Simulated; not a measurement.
# Sr2Mo2O8, PBE: a self-consistent calculation at fixed positions

Program: an electronic-structure code (development build), plane waves with its own PAW datasets. The cell matches entry 2300460 of the Crystallography Open Database, at 0.987 times its volume per atom.

## Input

Lengths are in Å, energies in eV and positions fractional. Keys for the starting density, mixing and convergence are left out.

```yaml
crystal:
  lattice:
    - [0.0, 5.37841, 0.0]
    - [5.37841, 0.0, 0.0]
    - [2.689205, 2.689205, -5.993558]
  atoms:
    - { symbol: Sr, position: [0.875, 0.625, 0.75] }
    - { symbol: Sr, position: [0.125, 0.375, 0.25] }
    - { symbol: Mo, position: [0.375, 0.125, 0.75] }
    - { symbol: Mo, position: [0.625, 0.875, 0.25] }
    - { symbol: O, position: [0.15989, 0.2781, 0.9074] }
    - { symbol: O, position: [0.7781, 0.93271, 0.4074] }
    - { symbol: O, position: [0.43271, 0.8145, 0.9074] }
    - { symbol: O, position: [0.3145, 0.65989, 0.4074] }
    - { symbol: O, position: [0.84011, 0.7219, 0.0926] }
    - { symbol: O, position: [0.2219, 0.06729, 0.5926] }
    - { symbol: O, position: [0.56729, 0.1855, 0.0926] }
    - { symbol: O, position: [0.6855, 0.34011, 0.5926] }
kpoints:
  mp_grid: { grid: [4, 4, 3], shift: [0.0, 0.0, 0.5] }
magnetization:
  spin_polarized: false
scf:
  occupations: { method: fermi_dirac }
  lower_state_search: "off"
hamiltonian:
  pseudopotentials: { kind: paw }
  xc: pbe
basis:
  ecutwfc: 420
```

## Result

- Free energy: -21550.5201 eV per cell, -1795.8767 eV per atom (its zero depends on the PAW datasets)
- Energy extrapolated to zero smearing: -21550.5201 eV per cell
- Valence electrons: 96
- k-points at the start of the run: 26
- Spin: not polarised

Electrons near each atom are the smooth valence density's integral over a sphere (radii in Å: Sr 1.40, Mo 1.40, O 0.95). The spheres may overlap, only waves up to 11 Å⁻¹ are summed, and the values aren't ionic charges.

| Atom | Electrons |
|---|---|
| Sr 1 | 8.03 |
| Sr 2 | 8.03 |
| Mo 3 | 14.97 |
| Mo 4 | 14.97 |
| O 5 | 5.81 |
| O 6 | 5.81 |
| O 7 | 5.81 |
| O 8 | 5.81 |
| O 9 | 5.81 |
| O 10 | 5.81 |
| O 11 | 5.81 |
| O 12 | 5.81 |

Long-wave Fourier components of the smooth valence density, as its integral over the cell times exp(-iG·r), in electrons:

| h k l | d, Å | Re | Im |
|---|---|---|---|
| 0 1 0 | 4.907 | 11.6 | 0.00 |
| 0 1 1 | 4.907 | 11.6 | 0.00 |
| 1 0 0 | 4.907 | -11.6 | 0.00 |
| 1 0 1 | 4.907 | 11.6 | 0.00 |
| 1 1 0 | 3.211 | -27.6 | 0.00 |
| 1 1 2 | 3.211 | 27.6 | 0.00 |
| 1 -1 1 | 3.211 | 27.6 | 0.00 |
| 1 -1 -1 | 3.211 | -27.6 | 0.00 |
| 0 1 2 | 3.207 | -12.3 | 0.00 |
| 0 1 -1 | 3.207 | -12.3 | 0.00 |
| 1 0 2 | 3.207 | 12.3 | 0.00 |
| 1 0 -1 | 3.207 | -12.3 | 0.00 |
| 0 0 2 | 2.997 | -10.1 | 0.00 |
| 0 2 1 | 2.689 | 2.92 | 0.00 |

This state isn't known to be the ground state.
